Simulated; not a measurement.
# V2N2, r2SCAN: a self-consistent calculation at fixed positions

Program: an electronic-structure code (development build), plane waves with its own PAW datasets. The cell is a known structure type with other elements put in, at an estimated volume. It was generated, and needn't be a real material.

## Input

Lengths are in Å, energies in eV and positions fractional. Keys for the starting density, mixing and convergence are left out.

```yaml
crystal:
  lattice:
    - [2.10101805, 2.10101805, 0.0]
    - [-2.10101805, 2.10101805, 0.0]
    - [0.0, 0.0, 4.20203609]
  atoms:
    - { symbol: V, position: [0.0, 0.0, 0.0], spin: 2.0 }
    - { symbol: V, position: [0.5, 0.5, 0.5], spin: -2.0 }
    - { symbol: "N", position: [0.0, 0.0, 0.5] }
    - { symbol: "N", position: [0.5, 0.5, 0.0] }
kpoints:
  mp_grid: { grid: [6, 6, 4], shift: [0.5, 0.5, 0.0] }
magnetization:
  spin_polarized: true
scf:
  occupations: { method: fermi_dirac, width: 0.0329 }
hamiltonian:
  pseudopotentials: { kind: paw }
  xc: r2scan
basis:
  ecutwfc: 500
```

## Result

- Free energy: -6608.5719 eV per cell, -1652.1430 eV per atom (its zero depends on the PAW datasets)
- Energy extrapolated to zero smearing: -6608.5658 eV per cell
- Valence electrons: 36
- k-points at the start of the run: 18
- Spin: collinear
- Total spin moment of the cell: about 0.0 μB

Electrons near each atom are the smooth valence density's integral over a sphere (radii in Å: V 1.40, N 1.02). The spheres may overlap, only waves up to 11 Å⁻¹ are summed, and the values aren't ionic charges. The spin moments are the program's own, from other spheres that don't overlap.

| Atom | Electrons | Spin moment, μB |
|---|---|---|
| V 1 | 12.77 | 1.12 |
| V 2 | 12.77 | -1.12 |
| N 3 | 5.06 | 0.04 |
| N 4 | 5.06 | -0.04 |

Long-wave Fourier components of the smooth valence density, as its integral over the cell times exp(-iG·r), in electrons:

| h k l | d, Å | Re | Im |
|---|---|---|---|
| 0 1 1 | 2.426 | 8.38 | 0.00 |
| 0 1 -1 | 2.426 | 8.38 | 0.00 |
| 1 0 1 | 2.426 | 8.38 | 0.00 |
| 1 0 -1 | 2.426 | 8.38 | 0.00 |
| 1 1 0 | 2.101 | 16.7 | 0.00 |
| 1 -1 0 | 2.101 | 16.7 | 0.00 |
| 0 0 2 | 2.101 | 16.5 | 0.00 |
| 0 2 0 | 1.486 | 9.34 | 0.00 |
| 2 0 0 | 1.486 | 9.34 | 0.00 |
| 1 1 2 | 1.486 | 9.33 | 0.00 |
| 1 1 -2 | 1.486 | 9.33 | 0.00 |
| 1 -1 2 | 1.486 | 9.33 | 0.00 |
| 1 -1 -2 | 1.486 | 9.33 | 0.00 |
| 1 2 1 | 1.267 | 4.14 | 0.00 |

This state isn't known to be the ground state.
